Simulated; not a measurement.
# Sr2Ir4, HSE06: a self-consistent calculation at fixed positions

Program: an electronic-structure code (development build), plane waves with its own PAW datasets. The cell matches entry 2310983 of the Crystallography Open Database, at 1.058 times its volume per atom.

## Input

Lengths are in Å, energies in eV and positions fractional. Keys for the starting density, mixing and convergence are left out.

```yaml
crystal:
  lattice:
    - [0.0, 3.9227, 3.9227]
    - [3.9227, 0.0, 3.9227]
    - [3.9227, 3.9227, 0.0]
  atoms:
    - { symbol: Sr, position: [0.0, 0.0, 0.0] }
    - { symbol: Sr, position: [0.25, 0.25, 0.25] }
    - { symbol: Ir, position: [0.625, 0.625, 0.625] }
    - { symbol: Ir, position: [0.125, 0.625, 0.625] }
    - { symbol: Ir, position: [0.625, 0.625, 0.125] }
    - { symbol: Ir, position: [0.625, 0.125, 0.625] }
kpoints:
  mp_grid: { grid: [2, 2, 2], shift: [0, 0, 0] }
magnetization:
  spin_polarized: false
scf:
  occupations: { method: fermi_dirac }
hamiltonian:
  pseudopotentials: { kind: paw }
  xc: hse06
basis:
  ecutwfc: 420
```

## Result

The hybrid ran on the mesh above. Its free energy and density were then corrected to a 4×4×4 mesh, by adding the change that a PBE run showed between the two meshes.

- Free energy: -54842.5952 eV per cell, -9140.4325 eV per atom (its zero depends on the PAW datasets)
- Valence electrons: 88
- k-points at the start of the run: 3
- Spin: not polarised

Electrons near each atom are the smooth valence density's integral over a sphere (radii in Å: Sr 1.40, Ir 1.40). The spheres may overlap, only waves up to 11 Å⁻¹ are summed, and the values aren't ionic charges.

| Atom | Electrons |
|---|---|
| Sr 1 | 8.15 |
| Sr 2 | 8.15 |
| Ir 3 | 15.90 |
| Ir 4 | 15.90 |
| Ir 5 | 15.90 |
| Ir 6 | 15.90 |

Long-wave Fourier components of the smooth valence density, as its integral over the cell times exp(-iG·r), in electrons:

| h k l | d, Å | Re | Im |
|---|---|---|---|
| 0 0 1 | 4.529 | -12.0 | 12.0 |
| 0 1 0 | 4.529 | -12.0 | 12.0 |
| 1 0 0 | 4.529 | -12.0 | 12.0 |
| 1 1 1 | 4.529 | -12.0 | -12.0 |
| 0 1 -1 | 2.774 | 8.15 | 0.00 |
| 1 0 -1 | 2.774 | 8.15 | 0.00 |
| 1 1 2 | 2.774 | 8.15 | 0.00 |
| 1 -1 0 | 2.774 | 8.15 | 0.00 |
| 1 2 1 | 2.774 | 8.15 | 0.00 |
| 2 1 1 | 2.774 | 8.15 | 0.00 |
| 0 1 2 | 2.365 | 13.9 | 13.9 |
| 0 2 1 | 2.365 | 13.9 | 13.9 |
| 1 0 2 | 2.365 | 13.9 | 13.9 |
| 1 1 -1 | 2.365 | 13.9 | -13.9 |

This state isn't known to be the ground state.
